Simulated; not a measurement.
# Br2Sb2O8, r2SCAN: a self-consistent calculation at fixed positions

Program: an electronic-structure code (development build), plane waves with its own PAW datasets. The cell is a known structure type with other elements put in, then strained and with its atoms displaced. It was generated, and needn't be a real material.

## Input

Lengths are in Å, energies in eV and positions fractional. Keys for the starting density, mixing and convergence are left out.

```yaml
crystal:
  lattice:
    - [5.015308, -0.033002, 0.173892]
    - [-0.047672, 7.292349, -0.130255]
    - [-0.151649, -0.097368, 5.562139]
  atoms:
    - { symbol: Br, position: [0.715386, 0.246198, 0.109317] }
    - { symbol: Br, position: [0.286091, 0.746192, 0.888334] }
    - { symbol: Sb, position: [0.21796, 0.255631, 0.689989] }
    - { symbol: Sb, position: [0.795581, 0.752157, 0.327815] }
    - { symbol: O, position: [0.835539, 0.251904, 0.816471] }
    - { symbol: O, position: [0.161891, 0.745898, 0.184863] }
    - { symbol: O, position: [0.374282, 0.255083, 0.038641] }
    - { symbol: O, position: [0.626428, 0.746512, 0.963698] }
    - { symbol: O, position: [0.810583, 0.068171, 0.286519] }
    - { symbol: O, position: [0.191844, 0.56492, 0.71132] }
    - { symbol: O, position: [0.188999, 0.943356, 0.7159] }
    - { symbol: O, position: [0.805867, 0.431897, 0.287316] }
kpoints:
  mp_grid: { grid: [4, 3, 3], shift: [0.5, 0.0, 0.5] }
magnetization:
  spin_polarized: false
scf:
  occupations: { method: fermi_dirac }
  lower_state_search: "off"
hamiltonian:
  pseudopotentials: { kind: paw }
  xc: r2scan
basis:
  ecutwfc: 500
```

## Result

- Free energy: -23109.7699 eV per cell, -1925.8142 eV per atom (its zero depends on the PAW datasets)
- Energy extrapolated to zero smearing: -23109.7683 eV per cell
- Valence electrons: 92
- k-points at the start of the run: 18
- Spin: not polarised

Electrons near each atom are the smooth valence density's integral over a sphere (radii in Å: Br 1.40, Sb 1.40, O 0.95). The spheres may overlap, only waves up to 11 Å⁻¹ are summed, and the values aren't ionic charges.

| Atom | Electrons |
|---|---|
| Br 1 | 8.18 |
| Br 2 | 7.92 |
| Sb 3 | 12.96 |
| Sb 4 | 12.89 |
| O 5 | 5.79 |
| O 6 | 5.78 |
| O 7 | 5.75 |
| O 8 | 5.71 |
| O 9 | 5.70 |
| O 10 | 5.76 |
| O 11 | 5.64 |
| O 12 | 5.72 |

Long-wave Fourier components of the smooth valence density, as its integral over the cell times exp(-iG·r), in electrons:

| h k l | d, Å | Re | Im |
|---|---|---|---|
| 0 1 0 | 7.288 | -0.63 | -0.51 |
| 0 0 1 | 5.561 | 7.42 | 0.54 |
| 1 0 0 | 5.018 | 9.53 | -0.15 |
| 0 1 -1 | 4.498 | -14.0 | -0.69 |
| 0 1 1 | 4.348 | 13.6 | -1.40 |
| 1 -1 0 | 4.159 | 4.56 | -0.18 |
| 1 1 0 | 4.107 | -3.89 | 1.44 |
| 1 0 1 | 3.739 | 21.1 | -1.43 |
| 1 0 -1 | 3.713 | -40.1 | -0.22 |
| 0 2 0 | 3.644 | -32.6 | 0.28 |
| 1 -1 1 | 3.373 | -15.4 | 1.27 |
| 1 1 -1 | 3.326 | -1.01 | 0.31 |
| 1 -1 -1 | 3.290 | 1.17 | -0.41 |
| 1 1 1 | 3.282 | 15.4 | -1.53 |

This state isn't known to be the ground state.
